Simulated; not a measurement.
# LaCo2In2, PBE with spin-orbit coupling: a self-consistent calculation at fixed positions

Program: an electronic-structure code (development build), plane waves with its own PAW datasets. The cell is a known structure type with other elements put in, then strained and with its atoms displaced. It was generated, and needn't be a real material.

## Input

Lengths are in Å, energies in eV and positions fractional. Keys for the starting density, mixing and convergence are left out.

```yaml
crystal:
  lattice:
    - [-0.032975, 4.216187, 0.149564]
    - [4.232787, -0.032975, -0.008078]
    - [2.111316, 1.880338, -5.724839]
  atoms:
    - { symbol: La, position: [0.99258, 0.997074, 0.984936] }
    - { symbol: Co, position: [0.677652, 0.250862, 0.513754], spin: 3, spin_axis: [0.33067, 0.2945, -0.89662] }
    - { symbol: Co, position: [0.257559, 0.686012, 0.522406], spin: 3, spin_axis: [0.33067, 0.2945, -0.89662] }
    - { symbol: In, position: [0.336676, 0.297694, 0.280115] }
    - { symbol: In, position: [0.656845, 0.589314, 0.728136] }
kpoints:
  mp_grid: { grid: [5, 5, 3], shift: [0.5, 0.0, 0.5] }
magnetization:
  noncollinear: true
  spin_orbit: true
scf:
  occupations: { method: fermi_dirac, width: 0.0102 }
hamiltonian:
  pseudopotentials: { kind: paw_fr }
  xc: pbe
basis:
  ecutwfc: 420
```

## Result

- Free energy: -27706.7020 eV per cell, -5541.3404 eV per atom (its zero depends on the PAW datasets)
- Energy extrapolated to zero smearing: -27706.7013 eV per cell
- Valence electrons: 71
- k-points at the start of the run: 75
- Spin: spinor wavefunctions
- Total spin moment of the cell: about (0.1, 0.0, 0.0) μB

Electrons near each atom are the smooth valence density's integral over a sphere (radii in Å: La 1.40, Co 1.39, In 1.40). The spheres may overlap, only waves up to 11 Å⁻¹ are summed, and the values aren't ionic charges. The spin moments are the program's own, under a smooth weight round each atom that overlaps its neighbours', so an atom can show some of a neighbour's spin and they needn't add up to the total.

| Atom | Electrons | Spin moment (x, y, z), μB |
|---|---|---|
| La 1 | 8.18 | 0.00, 0.00, 0.00 |
| Co 2 | 16.84 | 0.00, 0.01, 0.00 |
| Co 3 | 16.76 | 0.14, -0.02, -0.04 |
| In 4 | 11.80 | 0.00, 0.00, 0.00 |
| In 5 | 11.94 | 0.00, 0.00, 0.00 |

Long-wave Fourier components of the smooth valence density, as its integral over the cell times exp(-iG·r), in electrons:

| h k l | d, Å | Re | Im |
|---|---|---|---|
| 0 0 1 | 5.784 | -26.6 | 4.41 |
| 1 0 0 | 4.049 | -11.0 | -1.36 |
| 0 1 1 | 3.979 | -1.22 | -3.05 |
| 0 1 0 | 3.971 | -10.4 | -5.00 |
| 1 0 1 | 3.866 | -0.29 | 1.58 |
| 1 -1 0 | 3.007 | -4.45 | -5.01 |
| 1 1 1 | 2.961 | -6.36 | -1.46 |
| 1 0 -1 | 2.950 | 22.8 | 2.18 |
| 0 0 2 | 2.892 | 13.7 | -4.14 |
| 0 1 2 | 2.855 | 11.3 | 4.43 |
| 0 1 -1 | 2.846 | 20.7 | 6.16 |
| 1 0 2 | 2.746 | 6.75 | 0.62 |
| 1 -1 -1 | 2.728 | 21.7 | 3.45 |
| 1 1 0 | 2.689 | 20.7 | 7.78 |

This state isn't known to be the ground state.
